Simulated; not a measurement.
# Mg7, r2SCAN: a self-consistent calculation at fixed positions

Program: an electronic-structure code (development build), plane waves with its own PAW datasets. The cell is a crystal's, with a point defect. It was generated, and needn't be a real material.

## Input

Lengths are in Å, energies in eV and positions fractional. Keys for the starting density, mixing and convergence are left out.

```yaml
crystal:
  lattice:
    - [6.404581, 0.006369, -0.100844]
    - [-3.196774, 5.704664, 0.052353]
    - [-0.08189, 0.001811, 5.374521]
  atoms:
    - { symbol: Mg, position: [0.161756, 0.391259, 0.26698] }
    - { symbol: Mg, position: [0.121665, 0.819252, 0.304049] }
    - { symbol: Mg, position: [0.698403, 0.338974, 0.212438] }
    - { symbol: Mg, position: [0.603868, 0.719926, 0.25173] }
    - { symbol: Mg, position: [0.341542, 0.191658, 0.73822] }
    - { symbol: Mg, position: [0.341451, 0.598139, 0.774296] }
    - { symbol: Mg, position: [0.91325, 0.646152, 0.718713] }
kpoints:
  mp_grid: { grid: [3, 3, 4], shift: [0.0, 0.0, 0.0] }
magnetization:
  spin_polarized: false
scf:
  occupations: { method: fermi_dirac }
  lower_state_search: "off"
hamiltonian:
  pseudopotentials: { kind: paw }
  xc: r2scan
basis:
  ecutwfc: 500
```

## Result

- Free energy: -13481.7766 eV per cell, -1925.9681 eV per atom (its zero depends on the PAW datasets)
- Energy extrapolated to zero smearing: -13481.7068 eV per cell
- Valence electrons: 70
- k-points at the start of the run: 19
- Spin: not polarised

Electrons near each atom are the smooth valence density's integral over a sphere (radii in Å: Mg 1.40). The spheres may overlap, only waves up to 11 Å⁻¹ are summed, and the values aren't ionic charges.

| Atom | Electrons |
|---|---|
| Mg 1 | 8.91 |
| Mg 2 | 8.87 |
| Mg 3 | 8.82 |
| Mg 4 | 8.87 |
| Mg 5 | 8.79 |
| Mg 6 | 8.89 |
| Mg 7 | 8.85 |

Long-wave Fourier components of the smooth valence density, as its integral over the cell times exp(-iG·r), in electrons:

| h k l | d, Å | Re | Im |
|---|---|---|---|
| 0 1 0 | 5.708 | -18.9 | 7.48 |
| 1 0 0 | 5.589 | -0.80 | -10.1 |
| 1 -1 0 | 5.579 | 3.11 | -7.52 |
| 0 0 1 | 5.373 | -2.91 | -8.13 |
| 1 0 -1 | 3.926 | -13.9 | 5.57 |
| 1 -1 -1 | 3.924 | -6.98 | -0.44 |
| 0 1 1 | 3.913 | -1.85 | -3.14 |
| 0 1 -1 | 3.911 | -1.49 | -3.89 |
| 1 0 1 | 3.822 | 4.73 | 0.28 |
| 1 -1 1 | 3.818 | 5.49 | 7.17 |
| 1 1 0 | 3.274 | -3.26 | 3.82 |
| 1 -2 0 | 3.268 | 4.48 | -11.8 |
| 2 -1 0 | 3.201 | 1.74 | -14.1 |
| 0 2 0 | 2.854 | -16.9 | -2.18 |

This state isn't known to be the ground state.
